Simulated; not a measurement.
# Bi2Li2Mn2O8, PBE: a self-consistent calculation at fixed positions

Program: an electronic-structure code (development build), plane waves with its own PAW datasets. The cell is a known structure type with other elements put in, at an estimated volume. It was generated, and needn't be a real material.

## Input

Lengths are in Å, energies in eV and positions fractional. Keys for the starting density, mixing and convergence are left out.

```yaml
crystal:
  lattice:
    - [5.20499301, 0.0, 0.0]
    - [-2.60249601, 4.507659, 0.0]
    - [0.0, 0.0, 8.7150048]
  atoms:
    - { symbol: Bi, position: [0.0, 0.0, 0.0] }
    - { symbol: Bi, position: [0.0, 0.0, 0.5] }
    - { symbol: Li, position: [0.3333, 0.6667, 0.18] }
    - { symbol: Li, position: [0.6666, 0.3333, 0.68] }
    - { symbol: Mn, position: [0.3333, 0.6667, 0.792], spin: 4.5 }
    - { symbol: Mn, position: [0.6666, 0.3333, 0.292], spin: -4.5 }
    - { symbol: O, position: [0.3333, 0.6667, 0.969] }
    - { symbol: O, position: [0.6666, 0.3333, 0.469] }
    - { symbol: O, position: [0.409, 0.368, 0.2345] }
    - { symbol: O, position: [0.041, 0.409, 0.7345] }
    - { symbol: O, position: [0.632, 0.041, 0.2345] }
    - { symbol: O, position: [0.591, 0.632, 0.7345] }
    - { symbol: O, position: [0.959, 0.591, 0.2345] }
    - { symbol: O, position: [0.368, 0.959, 0.7345] }
kpoints:
  mp_grid: { grid: [4, 4, 2], shift: [0.0, 0.0, 0.5] }
magnetization:
  spin_polarized: true
scf:
  occupations: { method: fermi_dirac }
hamiltonian:
  pseudopotentials: { kind: paw }
  xc: pbe
basis:
  ecutwfc: 420
```

## Result

- Free energy: -37532.7921 eV per cell, -2680.9137 eV per atom (its zero depends on the PAW datasets)
- Energy extrapolated to zero smearing: -37532.6662 eV per cell
- Valence electrons: 114
- k-points at the start of the run: 16
- Spin: collinear
- Total spin moment of the cell: about 0.0 μB

Electrons near each atom are the smooth valence density's integral over a sphere (radii in Å: Bi 1.40, Li 1.40, Mn 1.40, O 0.95). The spheres may overlap, only waves up to 11 Å⁻¹ are summed, and the values aren't ionic charges. The spin moments are the program's own, from other spheres that don't overlap.

| Atom | Electrons | Spin moment, μB |
|---|---|---|
| Bi 1 | 12.52 | -0.33 |
| Bi 2 | 12.52 | 0.33 |
| Li 3 | 4.38 | 0.00 |
| Li 4 | 4.38 | 0.00 |
| Mn 5 | 20.18 | 0.18 |
| Mn 6 | 20.18 | -0.18 |
| O 7 | 5.84 | 0.00 |
| O 8 | 5.84 | 0.00 |
| O 9 | 5.87 | 0.00 |
| O 10 | 5.87 | 0.00 |
| O 11 | 5.87 | 0.00 |
| O 12 | 5.87 | 0.00 |
| O 13 | 5.87 | 0.00 |
| O 14 | 5.87 | 0.00 |

Long-wave Fourier components of the smooth valence density, as its integral over the cell times exp(-iG·r), in electrons:

| h k l | d, Å | Re | Im |
|---|---|---|---|
| 0 1 0 | 4.508 | -4.14 | 0.00 |
| 1 0 0 | 4.508 | -4.15 | -0.01 |
| 1 -1 0 | 4.508 | -4.15 | -0.01 |
| 0 0 2 | 4.357 | -23.9 | 6.58 |
| 0 1 1 | 4.004 | -22.5 | 15.2 |
| 0 1 -1 | 4.004 | 22.5 | 15.2 |
| 1 0 1 | 4.004 | 22.5 | -15.2 |
| 1 0 -1 | 4.004 | -22.5 | -15.2 |
| 1 -1 1 | 4.004 | -22.5 | 15.2 |
| 1 -1 -1 | 4.004 | 22.5 | 15.2 |
| 0 1 2 | 3.133 | 27.3 | -4.51 |
| 0 1 -2 | 3.133 | 27.3 | 4.51 |
| 1 0 2 | 3.133 | 27.3 | -4.51 |
| 1 0 -2 | 3.133 | 27.3 | 4.51 |

This state isn't known to be the ground state.
